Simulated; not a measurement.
# Ag2GdIn, r2SCAN: a self-consistent calculation at fixed positions

Program: an electronic-structure code (development build), plane waves with its own PAW datasets. The cell matches entry 1509805 of the Crystallography Open Database, at 1.040 times its volume per atom.

## Input

Lengths are in Å, energies in eV and positions fractional. Keys for the starting density, mixing and convergence are left out.

```yaml
crystal:
  lattice:
    - [0.0, 3.528464, 3.528464]
    - [3.528464, 0.0, 3.528464]
    - [3.528464, 3.528464, 0.0]
  atoms:
    - { symbol: Ag, position: [0.25, 0.25, 0.25] }
    - { symbol: Ag, position: [0.75, 0.75, 0.75] }
    - { symbol: Gd, position: [0.0, 0.0, 0.0] }
    - { symbol: In, position: [0.5, 0.5, 0.5] }
kpoints:
  mp_grid: { grid: [5, 5, 5], shift: [0.0, 0.0, 0.0] }
magnetization:
  spin_polarized: false
scf:
  occupations: { method: cold, width: 0.0477 }
hamiltonian:
  pseudopotentials: { kind: paw }
  xc: r2scan
basis:
  ecutwfc: 500
```

## Result

- Free energy: -30159.3939 eV per cell, -7539.8485 eV per atom (its zero depends on the PAW datasets)
- Energy extrapolated to zero smearing: -30159.3955 eV per cell
- Valence electrons: 69
- k-points at the start of the run: 63 (the crystal's symmetry wasn't imposed)
- Spin: not polarised

Electrons near each atom are the smooth valence density's integral over a sphere (radii in Å: Ag 1.40, Gd 1.40, In 1.40). The spheres may overlap, only waves up to 11 Å⁻¹ are summed, and the values aren't ionic charges.

| Atom | Electrons |
|---|---|
| Ag 1 | 18.11 |
| Ag 2 | 18.11 |
| Gd 3 | 15.86 |
| In 4 | 11.45 |

Long-wave Fourier components of the smooth valence density, as its integral over the cell times exp(-iG·r), in electrons:

| h k l | d, Å | Re | Im |
|---|---|---|---|
| 0 1 0 | 4.074 | 3.55 | 0.00 |
| 1 0 0 | 4.074 | 3.55 | 0.00 |
| 0 0 1 | 4.074 | 3.55 | 0.00 |
| 1 1 1 | 4.074 | 3.55 | 0.00 |
| 0 1 1 | 3.529 | -7.56 | 0.00 |
| 1 0 1 | 3.529 | -7.56 | 0.00 |
| 1 1 0 | 3.529 | -7.56 | 0.00 |
| 0 1 -1 | 2.495 | 36.7 | 0.00 |
| 1 0 -1 | 2.495 | 36.7 | 0.00 |
| 1 -1 0 | 2.495 | 36.7 | 0.00 |
| 1 2 1 | 2.495 | 36.7 | 0.00 |
| 2 1 1 | 2.495 | 36.7 | 0.00 |
| 1 1 2 | 2.495 | 36.7 | 0.00 |
| 0 2 1 | 2.128 | 2.16 | 0.00 |

This state isn't known to be the ground state.
